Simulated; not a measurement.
# Sc2Cr2Pb2O2, PBE: a self-consistent calculation at fixed positions

Program: an electronic-structure code (development build), plane waves with its own PAW datasets. The cell is a known structure type with other elements put in, at an estimated volume. It was generated, and needn't be a real material.

## Input

Lengths are in Å, energies in eV and positions fractional. Keys for the starting density, mixing and convergence are left out.

```yaml
crystal:
  lattice:
    - [4.019093, 0.0, 0.0]
    - [0.0, 4.019093, 0.0]
    - [0.0, 0.0, 8.98576]
  atoms:
    - { symbol: Sc, position: [0.25, 0.25, 0.1346] }
    - { symbol: Sc, position: [0.75, 0.75, 0.8654] }
    - { symbol: Cr, position: [0.75, 0.25, 0.5] }
    - { symbol: Cr, position: [0.25, 0.75, 0.5] }
    - { symbol: Pb, position: [0.25, 0.25, 0.6688] }
    - { symbol: Pb, position: [0.75, 0.75, 0.3312] }
    - { symbol: O, position: [0.75, 0.25, 0.0] }
    - { symbol: O, position: [0.25, 0.75, 0.0] }
kpoints:
  mp_grid: { grid: [5, 5, 2], shift: [0.5, 0.5, 0.0] }
magnetization:
  spin_polarized: false
scf:
  occupations: { method: fermi_dirac }
  lower_state_search: "off"
hamiltonian:
  pseudopotentials: { kind: paw }
  xc: pbe
basis:
  ecutwfc: 420
```

## Result

- Free energy: -35975.0400 eV per cell, -4496.8800 eV per atom (its zero depends on the PAW datasets)
- Energy extrapolated to zero smearing: -35974.9193 eV per cell
- Valence electrons: 90
- k-points at the start of the run: 12
- Spin: not polarised

Electrons near each atom are the smooth valence density's integral over a sphere (radii in Å: Sc 1.40, Cr 1.40, Pb 1.40, O 0.95). The spheres may overlap, only waves up to 11 Å⁻¹ are summed, and the values aren't ionic charges.

| Atom | Electrons |
|---|---|
| Sc 1 | 9.28 |
| Sc 2 | 9.28 |
| Cr 3 | 13.60 |
| Cr 4 | 13.60 |
| Pb 5 | 12.48 |
| Pb 6 | 12.48 |
| O 7 | 5.56 |
| O 8 | 5.56 |

Long-wave Fourier components of the smooth valence density, as its integral over the cell times exp(-iG·r), in electrons:

| h k l | d, Å | Re | Im |
|---|---|---|---|
| 0 0 1 | 8.986 | -14.1 | 0.00 |
| 0 0 2 | 4.493 | 21.1 | 0.00 |
| 0 1 1 | 3.669 | 4.92 | 0.00 |
| 0 1 -1 | 3.669 | -4.92 | 0.00 |
| 1 0 1 | 3.669 | 4.92 | 0.00 |
| 1 0 -1 | 3.669 | -4.92 | 0.00 |
| 0 1 2 | 2.995 | -25.1 | 0.00 |
| 0 1 -2 | 2.995 | 25.1 | 0.00 |
| 1 0 2 | 2.995 | -25.1 | 0.00 |
| 1 0 -2 | 2.995 | 25.1 | 0.00 |
| 0 0 3 | 2.995 | -4.86 | 0.00 |
| 1 1 0 | 2.842 | 0.76 | 0.00 |
| 1 -1 0 | 2.842 | -0.76 | 0.00 |
| 1 1 1 | 2.710 | -10.1 | 0.00 |

This state isn't known to be the ground state.
